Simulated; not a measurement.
# Sc3Ag3Sn3, r2SCAN: a self-consistent calculation at fixed positions

Program: an electronic-structure code (development build), plane waves with its own PAW datasets. The cell is strained, with displaced atoms. It was generated, and needn't be a real material.

## Input

Lengths are in Å, energies in eV and positions fractional. Keys for the starting density, mixing and convergence are left out.

```yaml
crystal:
  lattice:
    - [3.477225, 5.930063, -0.038544]
    - [-3.410475, 5.891525, -0.097185]
    - [0.035928, -0.048012, 4.237509]
  atoms:
    - { symbol: Sc, position: [0.555834, 0.435744, 0.467163] }
    - { symbol: Sc, position: [0.453348, 0.996916, 0.542288] }
    - { symbol: Sc, position: [0.027096, 0.521648, 0.529642] }
    - { symbol: Ag, position: [0.251528, 0.686151, 0.933392] }
    - { symbol: Ag, position: [0.746455, 0.987876, 0.022443] }
    - { symbol: Ag, position: [0.020653, 0.239287, 0.986875] }
    - { symbol: Sn, position: [0.617351, 0.642409, 0.964405] }
    - { symbol: Sn, position: [0.359387, 0.324728, 0.079237] }
    - { symbol: Sn, position: [0.045409, 0.97035, 0.46782] }
kpoints:
  mp_grid: { grid: [3, 3, 4], shift: [0.5, 0.0, 0.5] }
magnetization:
  spin_polarized: false
scf:
  occupations: { method: fermi_dirac, width: 0.0183 }
  lower_state_search: "off"
hamiltonian:
  pseudopotentials: { kind: paw }
  xc: r2scan
basis:
  ecutwfc: 500
```

## Result

- Free energy: -47349.9283 eV per cell, -5261.1031 eV per atom (its zero depends on the PAW datasets)
- Energy extrapolated to zero smearing: -47349.9282 eV per cell
- Valence electrons: 132
- k-points at the start of the run: 18
- Spin: not polarised

Electrons near each atom are the smooth valence density's integral over a sphere (radii in Å: Sc 1.40, Ag 1.40, Sn 1.40). The spheres may overlap, only waves up to 11 Å⁻¹ are summed, and the values aren't ionic charges.

| Atom | Electrons |
|---|---|
| Sc 1 | 9.83 |
| Sc 2 | 9.57 |
| Sc 3 | 9.51 |
| Ag 4 | 18.70 |
| Ag 5 | 18.28 |
| Ag 6 | 18.30 |
| Sn 7 | 12.73 |
| Sn 8 | 13.00 |
| Sn 9 | 12.47 |

Long-wave Fourier components of the smooth valence density, as the integral over the cell of the density times exp(-iG·r), in electrons:

| h k l | d, Å | Re | Im |
|---|---|---|---|
| 1 0 0 | 5.980 | 2.80 | -7.81 |
| 0 1 0 | 5.921 | 1.82 | -1.37 |
| 1 1 0 | 5.909 | 10.9 | 4.68 |
| 0 0 1 | 4.236 | 30.0 | 2.52 |
| 0 1 -1 | 3.489 | 7.90 | 1.94 |
| 1 1 -1 | 3.481 | -4.27 | 3.03 |
| 1 0 1 | 3.462 | 2.80 | 3.97 |
| 1 0 -1 | 3.451 | -4.56 | 0.91 |
| 1 -1 0 | 3.443 | 8.44 | 21.8 |
| 2 1 0 | 3.437 | 5.48 | -18.3 |
| 1 1 1 | 3.406 | 9.83 | 4.26 |
| 0 1 1 | 3.403 | -11.7 | -4.55 |
| 1 2 0 | 3.403 | -6.94 | 20.3 |
| 2 0 0 | 2.990 | 8.95 | -10.8 |

This state isn't known to be the ground state.
